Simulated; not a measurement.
# Se4Pb6, PBE: a self-consistent calculation at fixed positions

Program: an electronic-structure code (development build), plane waves with its own PAW datasets. The system is an isolated atom, molecule or cluster in a periodic box.

## Input

Lengths are in Å, energies in eV and positions fractional. Keys for the starting density, mixing and convergence are left out.

```yaml
crystal:
  lattice:
    - [15.172013, 0.0, 0.0]
    - [0.0, 15.251793, 0.0]
    - [0.0, 0.0, 17.09378]
  atoms:
    - { symbol: Se, position: [0.49927827, 0.500007899, 0.505262002] }
    - { symbol: Pb, position: [0.386980623, 0.385200697, 0.620649049] }
    - { symbol: Pb, position: [0.443159305, 0.668022309, 0.597949042] }
    - { symbol: Pb, position: [0.550528348, 0.331977691, 0.412664065] }
    - { symbol: Pb, position: [0.333723349, 0.522053687, 0.398216699] }
    - { symbol: Pb, position: [0.666276651, 0.480030397, 0.611929886] }
    - { symbol: Pb, position: [0.609478618, 0.6163002, 0.389208965] }
    - { symbol: Se, position: [0.386137506, 0.354396827, 0.306457633] }
    - { symbol: Se, position: [0.609594394, 0.645014793, 0.703795486] }
    - { symbol: Se, position: [0.66218744, 0.446616175, 0.296204514] }
kpoints:
  mp_grid: { grid: [1, 1, 1], shift: [0.0, 0.0, 0.0] }
magnetization:
  spin_polarized: false
scf:
  occupations: { method: gaussian, width: 0.1732 }
  lower_state_search: "off"
hamiltonian:
  pseudopotentials: { kind: paw }
  xc: pbe
basis:
  ecutwfc: 420
```

## Result

- Free energy: -93309.0076 eV per cell, -9330.9008 eV per atom (its zero depends on the PAW datasets)
- Energy extrapolated to zero smearing: -93308.9180 eV per cell
- Valence electrons: 148
- k-points at the start of the run: 1
- Spin: not polarised

Electrons near each atom are the smooth valence density's integral over a sphere (radii in Å: Se 1.40, Pb 1.40). The spheres may overlap, only waves up to 11 Å⁻¹ are summed, and the values aren't ionic charges.

| Atom | Electrons |
|---|---|
| Se 1 | 14.84 |
| Pb 2 | 11.81 |
| Pb 3 | 11.80 |
| Pb 4 | 11.79 |
| Pb 5 | 11.80 |
| Pb 6 | 11.80 |
| Pb 7 | 11.79 |
| Se 8 | 14.70 |
| Se 9 | 14.70 |
| Se 10 | 14.69 |

Long-wave Fourier components of the smooth valence density, as its integral over the cell times exp(-iG·r), in electrons:

| h k l | d, Å | Re | Im |
|---|---|---|---|
| 0 0 1 | 17.094 | -94.5 | -12.4 |
| 0 1 0 | 15.252 | -111 | -5.07 |
| 1 0 0 | 15.172 | -108 | 12.4 |
| 0 1 1 | 11.380 | 44.3 | 14.0 |
| 0 1 -1 | 11.380 | 99.4 | -9.85 |
| 1 0 1 | 11.347 | 67.0 | 3.07 |
| 1 0 -1 | 11.347 | 76.1 | -7.97 |
| 1 1 0 | 10.756 | 65.8 | -9.49 |
| 1 -1 0 | 10.756 | 90.5 | -14.3 |
| 1 1 1 | 9.104 | -24.5 | -8.18 |
| 1 1 -1 | 9.104 | -74.0 | 10.8 |
| 1 -1 1 | 9.104 | -75.9 | 2.26 |
| 1 -1 -1 | 9.104 | -37.0 | 5.44 |
| 0 0 2 | 8.547 | -3.40 | 7.69 |

This state isn't known to be the ground state.
